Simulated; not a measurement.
# O3Se2Co2La2, r2SCAN: a self-consistent calculation at fixed positions

Program: an electronic-structure code (development build), plane waves with its own PAW datasets. The cell is strained, with displaced atoms. It was generated, and needn't be a real material.

## Input

Lengths are in Å, energies in eV and positions fractional. Keys for the starting density, mixing and convergence are left out.

```yaml
crystal:
  lattice:
    - [-0.013002, 4.063936, 0.009883]
    - [4.056457, -0.013002, -0.006951]
    - [2.037457, 2.003102, -9.187932]
  atoms:
    - { symbol: O, position: [0.253716, 0.746242, 0.511162] }
    - { symbol: O, position: [0.757597, 0.256229, 0.493938] }
    - { symbol: O, position: [0.517262, 0.504849, 0.994846] }
    - { symbol: Se, position: [0.079954, 0.097064, 0.813767] }
    - { symbol: Se, position: [0.899918, 0.930205, 0.190223] }
    - { symbol: Co, position: [0.977507, 0.497872, 0.989988] }
    - { symbol: Co, position: [0.503805, 0.003122, 0.998186] }
    - { symbol: La, position: [0.682671, 0.650863, 0.633473] }
    - { symbol: La, position: [0.307732, 0.296362, 0.35898] }
kpoints:
  mp_grid: { grid: [5, 5, 2], shift: [0.0, 0.0, 0.0] }
magnetization:
  spin_polarized: false
scf:
  occupations: { method: fermi_dirac, width: 0.0137 }
  lower_state_search: "off"
hamiltonian:
  pseudopotentials: { kind: paw }
  xc: r2scan
basis:
  ecutwfc: 500
```

## Result

- Free energy: -35464.1225 eV per cell, -3940.4581 eV per atom (its zero depends on the PAW datasets)
- Energy extrapolated to zero smearing: -35464.1209 eV per cell
- Valence electrons: 106
- k-points at the start of the run: 26
- Spin: not polarised

Electrons near each atom are the smooth valence density's integral over a sphere (radii in Å: O 0.95, Se 1.40, Co 1.39, La 1.40). The spheres may overlap, only waves up to 11 Å⁻¹ are summed, and the values aren't ionic charges.

| Atom | Electrons |
|---|---|
| O 1 | 5.74 |
| O 2 | 5.75 |
| O 3 | 5.69 |
| Se 4 | 15.11 |
| Se 5 | 15.09 |
| Co 6 | 16.64 |
| Co 7 | 16.50 |
| La 8 | 8.27 |
| La 9 | 8.21 |

Long-wave Fourier components of the smooth valence density, as its integral over the cell times exp(-iG·r), in electrons:

| h k l | d, Å | Re | Im |
|---|---|---|---|
| 0 0 1 | 9.189 | 25.8 | 1.15 |
| 0 0 2 | 4.595 | 24.3 | 2.55 |
| 1 0 0 | 3.972 | 11.8 | 4.13 |
| 1 0 1 | 3.964 | 10.4 | 4.15 |
| 0 1 1 | 3.964 | 10.1 | -4.08 |
| 0 1 0 | 3.958 | 11.3 | -3.04 |
| 1 0 -1 | 3.394 | -0.39 | 1.94 |
| 0 1 2 | 3.388 | -1.12 | 0.66 |
| 1 0 2 | 3.379 | -2.23 | 4.30 |
| 0 1 -1 | 3.377 | 2.14 | 2.13 |
| 0 0 3 | 3.063 | 7.11 | 5.02 |
| 1 -1 0 | 2.880 | -0.75 | 0.55 |
| 1 1 1 | 2.862 | -0.57 | -1.33 |
| 1 -1 -1 | 2.753 | -9.05 | 0.73 |

This state isn't known to be the ground state.
